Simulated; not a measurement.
# Ba2Ti2O6, r2SCAN: a self-consistent calculation at fixed positions

Program: an electronic-structure code (development build), plane waves with its own PAW datasets. The cell matches entry 1513252 of the Crystallography Open Database, at 0.964 times its volume per atom.

## Input

Lengths are in Å, energies in eV and positions fractional. Keys for the starting density, mixing and convergence are left out.

```yaml
crystal:
  lattice:
    - [3.94217258, 3.94217258, 0.0]
    - [0.0, 3.94217258, 3.99225858]
    - [3.94217258, 0.0, 3.99225858]
  atoms:
    - { symbol: Ba, position: [0.0, 0.0, 0.0] }
    - { symbol: Ba, position: [0.5, 0.5, 0.5] }
    - { symbol: Ti, position: [0.262, 0.238, 0.238] }
    - { symbol: Ti, position: [0.762, 0.738, 0.738] }
    - { symbol: O, position: [0.4785, 0.0215, 0.0215] }
    - { symbol: O, position: [0.9785, 0.5215, 0.5215] }
    - { symbol: O, position: [0.4835, 0.0165, 0.5165] }
    - { symbol: O, position: [0.9835, 0.5165, 0.0165] }
    - { symbol: O, position: [0.4835, 0.5165, 0.0165] }
    - { symbol: O, position: [0.9835, 0.0165, 0.5165] }
kpoints:
  mp_grid: { grid: [4, 4, 4], shift: [0.0, 0.0, 0.0] }
magnetization:
  spin_polarized: true
scf:
  occupations: { method: tetrahedron }
hamiltonian:
  pseudopotentials: { kind: paw }
  xc: r2scan
basis:
  ecutwfc: 500
```

## Result

- Free energy: -20367.3527 eV per cell, -2036.7353 eV per atom (its zero depends on the PAW datasets)
- Valence electrons: 80
- k-points at the start of the run: 13
- Spin: collinear, with every site's spin moment under 0.01 μB

Electrons near each atom are the smooth valence density's integral over a sphere (radii in Å: Ba 1.40, Ti 1.40, O 0.95). The spheres may overlap, only waves up to 11 Å⁻¹ are summed, and the values aren't ionic charges.

| Atom | Electrons |
|---|---|
| Ba 1 | 7.47 |
| Ba 2 | 7.47 |
| Ti 3 | 12.18 |
| Ti 4 | 12.18 |
| O 5 | 5.82 |
| O 6 | 5.82 |
| O 7 | 5.77 |
| O 8 | 5.77 |
| O 9 | 5.77 |
| O 10 | 5.77 |

Long-wave Fourier components of the smooth valence density, as its integral over the cell times exp(-iG·r), in electrons:

| h k l | d, Å | Re | Im |
|---|---|---|---|
| 0 1 1 | 3.992 | -16.9 | -1.13 |
| 1 0 1 | 3.942 | -17.0 | 0.00 |
| 1 1 0 | 3.942 | -17.0 | 0.00 |
| 1 2 1 | 2.805 | 11.0 | 4.43 |
| 1 -1 0 | 2.805 | 11.0 | -4.43 |
| 1 0 -1 | 2.805 | 11.0 | -4.43 |
| 1 1 2 | 2.805 | 11.0 | 4.43 |
| 0 1 -1 | 2.788 | 10.7 | 0.00 |
| 2 1 1 | 2.788 | 10.7 | 0.00 |
| 0 2 0 | 2.285 | 13.5 | -6.68 |
| 0 0 2 | 2.285 | 13.5 | -6.68 |
| 2 0 0 | 2.285 | 13.5 | 6.68 |
| 2 2 2 | 2.285 | 13.5 | -6.68 |
| 0 2 2 | 1.996 | 27.2 | -5.36 |

This state isn't known to be the ground state.
